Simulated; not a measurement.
# F8Os2Ba2, a composed functional: a self-consistent calculation at fixed positions

Program: an electronic-structure code (development build), plane waves with its own PAW datasets. The cell is a known structure type with other elements put in, at an estimated volume. It was generated, and needn't be a real material.

## Input

Lengths are in Å, energies in eV and positions fractional. Keys for the starting density, mixing and convergence are left out.

```yaml
crystal:
  lattice:
    - [-5.882484, 0.0, 0.0]
    - [0.0, 0.0, 4.275237]
    - [0.0, 7.498301, 2.137618]
  atoms:
    - { symbol: F, position: [0.9926, 0.0799, 0.8402] }
    - { symbol: F, position: [0.4926, 0.9201, 0.1598] }
    - { symbol: F, position: [0.2764, 0.669, 0.662] }
    - { symbol: F, position: [0.7764, 0.331, 0.338] }
    - { symbol: Os, position: [0.99884, 0.58647, 0.82706] }
    - { symbol: Os, position: [0.49884, 0.41353, 0.17294] }
    - { symbol: Ba, position: [0.54, 0.15076, 0.69848] }
    - { symbol: Ba, position: [0.04, 0.84924, 0.30152] }
    - { symbol: F, position: [0.801, 0.6989, 0.6022] }
    - { symbol: F, position: [0.301, 0.3011, 0.3978] }
    - { symbol: F, position: [0.1645, 0.4689, 0.0622] }
    - { symbol: F, position: [0.6645, 0.5311, 0.9378] }
kpoints:
  mp_grid: { grid: [3, 5, 3], shift: [0.0, 0.0, 0.0] }
magnetization:
  spin_polarized: false
scf:
  occupations: { method: fermi_dirac, width: 0.0998 }
  lower_state_search: "off"
hamiltonian:
  pseudopotentials: { kind: paw }
  xc: { exchange: { slater: 0.59, pbe: 0.41 }, correlation: lda }
basis:
  ecutwfc: 420
```

## Result

- Free energy: -40710.1809 eV per cell, -3392.5151 eV per atom (its zero depends on the PAW datasets)
- Energy extrapolated to zero smearing: -40710.1174 eV per cell
- Valence electrons: 108
- k-points at the start of the run: 16
- Spin: not polarised

Electrons near each atom are the smooth valence density's integral over a sphere (radii in Å: F 0.96, Os 1.40, Ba 1.40). The spheres may overlap, only waves up to 11 Å⁻¹ are summed, and the values aren't ionic charges.

| Atom | Electrons |
|---|---|
| F 1 | 6.71 |
| F 2 | 6.71 |
| F 3 | 6.73 |
| F 4 | 6.73 |
| Os 5 | 14.97 |
| Os 6 | 14.97 |
| Ba 7 | 7.33 |
| Ba 8 | 7.33 |
| F 9 | 6.74 |
| F 10 | 6.74 |
| F 11 | 6.75 |
| F 12 | 6.75 |

Long-wave Fourier components of the smooth valence density, as its integral over the cell times exp(-iG·r), in electrons:

| h k l | d, Å | Re | Im |
|---|---|---|---|
| 0 0 1 | 7.498 | 10.1 | 0.00 |
| 1 0 1 | 4.628 | -4.20 | 19.7 |
| 1 0 -1 | 4.628 | 4.20 | -19.7 |
| 0 1 1 | 4.111 | -24.8 | 0.00 |
| 0 1 0 | 4.111 | -24.8 | 0.00 |
| 0 0 2 | 3.749 | -18.7 | 0.00 |
| 1 1 0 | 3.370 | -0.51 | 12.1 |
| 1 1 1 | 3.370 | 0.51 | -12.1 |
| 1 -1 0 | 3.370 | 0.51 | -12.1 |
| 1 -1 -1 | 3.370 | -0.51 | 12.1 |
| 0 1 2 | 3.249 | 5.70 | 0.00 |
| 0 1 -1 | 3.249 | 5.70 | 0.00 |
| 1 0 2 | 3.162 | -5.94 | 24.6 |
| 1 0 -2 | 3.162 | 5.94 | -24.6 |

This state isn't known to be the ground state.
